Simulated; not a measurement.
# Hg, r2SCAN: a self-consistent calculation at fixed positions

Program: an electronic-structure code (development build), plane waves with its own PAW datasets. The cell matches entry 1538834 of the Crystallography Open Database, at 0.988 times its volume per atom.

## Input

Lengths are in Å, energies in eV and positions fractional. Keys for the starting density, mixing and convergence are left out.

```yaml
crystal:
  lattice:
    - [2.993328, 0.0, 0.0]
    - [0.998208, 2.821987, 0.0]
    - [0.998208, 0.705728, 2.732316]
  atoms:
    - { symbol: Hg, position: [0.0, 0.0, 0.0] }
kpoints:
  mp_grid: { grid: [7, 7, 7], shift: [0.0, 0.0, 0.0] }
magnetization:
  spin_polarized: false
scf:
  occupations: { method: cold, width: 0.0255 }
  lower_state_search: "off"
hamiltonian:
  pseudopotentials: { kind: paw }
  xc: r2scan
basis:
  ecutwfc: 500
```

## Result

- Free energy: -13827.7505 eV per cell, -13827.7505 eV per atom (its zero depends on the PAW datasets)
- Energy extrapolated to zero smearing: -13827.7505 eV per cell
- Valence electrons: 20
- k-points at the start of the run: 44
- Spin: not polarised

Electrons near each atom are the smooth valence density's integral over a sphere (radii in Å: Hg 1.40). The spheres may overlap, only waves up to 11 Å⁻¹ are summed, and the values aren't ionic charges.

| Atom | Electrons |
|---|---|
| Hg 1 | 18.60 |

Long-wave Fourier components of the smooth valence density, as its integral over the cell times exp(-iG·r), in electrons:

| h k l | d, Å | Re | Im |
|---|---|---|---|
| 0 0 1 | 2.732 | 11.5 | 0.00 |
| 1 0 0 | 2.732 | 11.5 | 0.00 |
| 0 1 0 | 2.732 | 11.5 | 0.00 |
| 1 1 1 | 2.231 | 9.11 | 0.00 |
| 0 1 1 | 2.231 | 9.12 | 0.00 |
| 1 0 1 | 2.231 | 9.12 | 0.00 |
| 1 1 0 | 2.231 | 9.12 | 0.00 |
| 1 0 -1 | 1.728 | 5.98 | 0.00 |
| 0 1 -1 | 1.728 | 5.98 | 0.00 |
| 1 -1 0 | 1.728 | 5.98 | 0.00 |
| 1 1 2 | 1.461 | 4.02 | 0.00 |
| 1 2 1 | 1.461 | 4.02 | 0.00 |
| 2 1 1 | 1.461 | 4.02 | 0.00 |
| 1 1 -1 | 1.460 | 3.99 | 0.00 |

This state isn't known to be the ground state.
